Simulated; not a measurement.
# OsF6, a composed functional: a self-consistent calculation at fixed positions

Program: an electronic-structure code (development build), plane waves with its own PAW datasets. The cell is a crystal's, with a point defect. It was generated, and needn't be a real material.

## Input

Lengths are in Å, energies in eV and positions fractional. Keys for the starting density, mixing and convergence are left out.

```yaml
crystal:
  lattice:
    - [4.881279, 0.041093, 0.053756]
    - [-0.569326, 4.905408, -0.080108]
    - [-0.563132, -0.779191, 4.962724]
  atoms:
    - { symbol: Os, position: [0.986609, 0.981684, 0.967804] }
    - { symbol: F, position: [0.717735, 0.774755, 0.073851] }
    - { symbol: F, position: [0.102456, 0.705785, 0.791439] }
    - { symbol: F, position: [0.778416, 0.100439, 0.722656] }
    - { symbol: F, position: [0.283089, 0.227124, 0.900586] }
    - { symbol: F, position: [0.91395, 0.314693, 0.229362] }
    - { symbol: F, position: [0.238413, 0.899594, 0.284347] }
kpoints:
  mp_grid: { grid: [4, 4, 4], shift: [0.5, 0.0, 0.5] }
magnetization:
  spin_polarized: false
scf:
  occupations: { method: fermi_dirac }
  lower_state_search: "off"
hamiltonian:
  pseudopotentials: { kind: paw }
  xc: { exchange: { rpbe: 0.61, b88: 0.39 }, correlation: lyp }
basis:
  ecutwfc: 420
```

## Result

- Free energy: -16255.3119 eV per cell, -2322.1874 eV per atom (its zero depends on the PAW datasets)
- Energy extrapolated to zero smearing: -16255.1379 eV per cell
- Valence electrons: 58
- k-points at the start of the run: 32
- Spin: not polarised

Electrons near each atom are the smooth valence density's integral over a sphere (radii in Å: Os 1.40, F 0.96). The spheres may overlap, only waves up to 11 Å⁻¹ are summed, and the values aren't ionic charges.

| Atom | Electrons |
|---|---|
| Os 1 | 16.55 |
| F 2 | 6.76 |
| F 3 | 6.83 |
| F 4 | 6.78 |
| F 5 | 6.68 |
| F 6 | 6.62 |
| F 7 | 6.62 |

Long-wave Fourier components of the smooth valence density, as the integral over the cell of the density times exp(-iG·r), in electrons:

| h k l | d, Å | Re | Im |
|---|---|---|---|
| 0 0 1 | 4.956 | 22.7 | 2.96 |
| 0 1 0 | 4.840 | 19.8 | 1.50 |
| 1 0 0 | 4.818 | 21.5 | 0.26 |
| 0 1 -1 | 3.798 | 7.36 | -0.73 |
| 1 0 -1 | 3.684 | 8.86 | -0.87 |
| 1 -1 0 | 3.651 | 6.10 | -0.14 |
| 1 0 1 | 3.263 | 9.42 | 2.81 |
| 1 1 0 | 3.219 | 8.35 | 1.11 |
| 0 1 1 | 3.203 | 9.68 | 4.72 |
| 1 -1 1 | 2.991 | 15.5 | 2.86 |
| 1 1 -1 | 2.975 | 16.8 | 0.10 |
| 1 -1 -1 | 2.890 | 17.1 | -3.48 |
| 1 1 1 | 2.489 | -18.5 | 4.32 |
| 0 0 2 | 2.478 | -6.79 | 5.10 |

This state isn't known to be the ground state.
